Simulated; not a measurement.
# Ca4Ga4Pt4, r2SCAN: a self-consistent calculation at fixed positions

Program: an electronic-structure code (development build), plane waves with its own PAW datasets. The cell is a slab in vacuum. It was generated, and needn't be a real material.

## Input

Lengths are in Å, energies in eV and positions fractional. Keys for the starting density, mixing and convergence are left out.

```yaml
crystal:
  lattice:
    - [7.122376, 0.0, 0.0]
    - [0.083754, 4.427071, 0.0]
    - [0.0, 0.0, 23.18198845]
  atoms:
    - { symbol: Ca, position: [0.006634, 0.260102, 0.57143917] }
    - { symbol: Ca, position: [0.502196, 0.7571, 0.40139499] }
    - { symbol: Ca, position: [0.499628, 0.247742, 0.60092088] }
    - { symbol: Ca, position: [0.98187, 0.72186, 0.43949866] }
    - { symbol: Ga, position: [0.164817, 0.262652, 0.36666397] }
    - { symbol: Ga, position: [0.337773, 0.72956, 0.5309442] }
    - { symbol: Ga, position: [0.66361, 0.262853, 0.4719695] }
    - { symbol: Ga, position: [0.810939, 0.787088, 0.63333603] }
    - { symbol: Pt, position: [0.297669, 0.238781, 0.46855879] }
    - { symbol: Pt, position: [0.200572, 0.748666, 0.62980617] }
    - { symbol: Pt, position: [0.805641, 0.261134, 0.37434548] }
    - { symbol: Pt, position: [0.698086, 0.733553, 0.53632816] }
kpoints:
  mp_grid: { grid: [3, 4, 1], shift: [0.5, 0.0, 0.0] }
magnetization:
  spin_polarized: false
scf:
  occupations: { method: gaussian, width: 0.0104 }
  lower_state_search: "off"
hamiltonian:
  pseudopotentials: { kind: paw }
  xc: r2scan
efield:
  axis: 3
  dipole_correction: true
basis:
  ecutwfc: 500
```

## Result

- Free energy: -72601.1879 eV per cell, -6050.0990 eV per atom (its zero depends on the PAW datasets)
- Energy extrapolated to zero smearing: -72601.1870 eV per cell
- Valence electrons: 164
- k-points at the start of the run: 7
- Spin: not polarised

Electrons near each atom are the smooth valence density's integral over a sphere (radii in Å: Ca 1.40, Ga 1.40, Pt 1.40). The spheres may overlap, only waves up to 11 Å⁻¹ are summed, and the values aren't ionic charges.

| Atom | Electrons |
|---|---|
| Ca 1 | 8.47 |
| Ca 2 | 8.41 |
| Ca 3 | 8.46 |
| Ca 4 | 8.49 |
| Ga 5 | 11.94 |
| Ga 6 | 12.22 |
| Ga 7 | 12.22 |
| Ga 8 | 12.01 |
| Pt 9 | 17.08 |
| Pt 10 | 16.96 |
| Pt 11 | 17.00 |
| Pt 12 | 17.15 |

Long-wave Fourier components of the smooth valence density, as the integral over the cell of the density times exp(-iG·r), in electrons:

| h k l | d, Å | Re | Im |
|---|---|---|---|
| 0 0 1 | 23.182 | -136 | 1.83 |
| 0 0 2 | 11.591 | 70.0 | -2.34 |
| 0 0 3 | 7.727 | -3.42 | 1.31 |
| 1 0 0 | 7.121 | -1.17 | 1.27 |
| 1 0 1 | 6.807 | 9.86 | -2.69 |
| 1 0 -1 | 6.807 | 1.64 | 0.26 |
| 1 0 2 | 6.067 | -20.8 | 3.02 |
| 1 0 -2 | 6.067 | -10.8 | -1.28 |
| 0 0 4 | 5.795 | -30.6 | 0.31 |
| 1 0 3 | 5.237 | 24.8 | -1.76 |
| 1 0 -3 | 5.237 | 21.6 | 1.84 |
| 0 0 5 | 4.636 | 24.6 | -1.32 |
| 1 0 4 | 4.495 | -17.6 | -0.53 |
| 1 0 -4 | 4.495 | -26.7 | -2.33 |

This state isn't known to be the ground state.
